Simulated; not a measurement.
# ZnP2, a composed functional: a self-consistent calculation at fixed positions

Program: an electronic-structure code (development build), plane waves with its own PAW datasets. The system is an isolated atom, molecule or cluster in a periodic box.

## Input

Lengths are in Å, energies in eV and positions fractional. Keys for the starting density, mixing and convergence are left out.

```yaml
crystal:
  lattice:
    - [15.03169, 0.0, 0.0]
    - [0.0, 15.03169, 0.0]
    - [0.0, 0.0, 15.03169]
  atoms:
    - { symbol: Zn, position: [0.5, 0.5, 0.5] }
    - { symbol: P, position: [0.618752946, 0.479745524, 0.585034375] }
    - { symbol: P, position: [0.381247054, 0.520254476, 0.414965625] }
kpoints:
  mp_grid: { grid: [1, 1, 1], shift: [0.0, 0.0, 0.0] }
magnetization:
  spin_polarized: false
scf:
  occupations: { method: cold, width: 0.0194 }
  lower_state_search: "off"
hamiltonian:
  pseudopotentials: { kind: paw }
  xc: { exchange: { slater: 0.68, rpbe: 0.32 }, correlation: pbe }
basis:
  ecutwfc: 420
```

## Result

- Free energy: -4692.4997 eV per cell, -1564.1666 eV per atom (its zero depends on the PAW datasets)
- Energy extrapolated to zero smearing: -4692.4997 eV per cell
- Valence electrons: 22
- k-points at the start of the run: 1
- Spin: not polarised

Electrons near each atom are the smooth valence density's integral over a sphere (radii in Å: Zn 1.40, P 1.39). The spheres may overlap, only waves up to 11 Å⁻¹ are summed, and the values aren't ionic charges.

| Atom | Electrons |
|---|---|
| Zn 1 | 11.42 |
| P 2 | 3.99 |
| P 3 | 3.99 |

Long-wave Fourier components of the smooth valence density, as its integral over the cell times exp(-iG·r), in electrons:

| h k l | d, Å | Re | Im |
|---|---|---|---|
| 0 0 1 | 15.032 | -20.0 | 0.00 |
| 0 1 0 | 15.032 | -21.3 | 0.00 |
| 1 0 0 | 15.032 | -18.8 | 0.00 |
| 0 1 1 | 10.629 | 20.0 | 0.00 |
| 0 1 -1 | 10.629 | 18.8 | 0.00 |
| 1 0 1 | 10.629 | 14.1 | 0.00 |
| 1 0 -1 | 10.629 | 20.5 | 0.00 |
| 1 1 0 | 10.629 | 19.0 | 0.00 |
| 1 -1 0 | 10.629 | 17.4 | 0.00 |
| 1 1 1 | 8.679 | -14.9 | 0.00 |
| 1 1 -1 | 8.679 | -20.1 | 0.00 |
| 1 -1 1 | 8.679 | -12.7 | 0.00 |
| 1 -1 -1 | 8.679 | -19.6 | 0.00 |
| 0 0 2 | 7.516 | 15.2 | 0.00 |

This state isn't known to be the ground state.
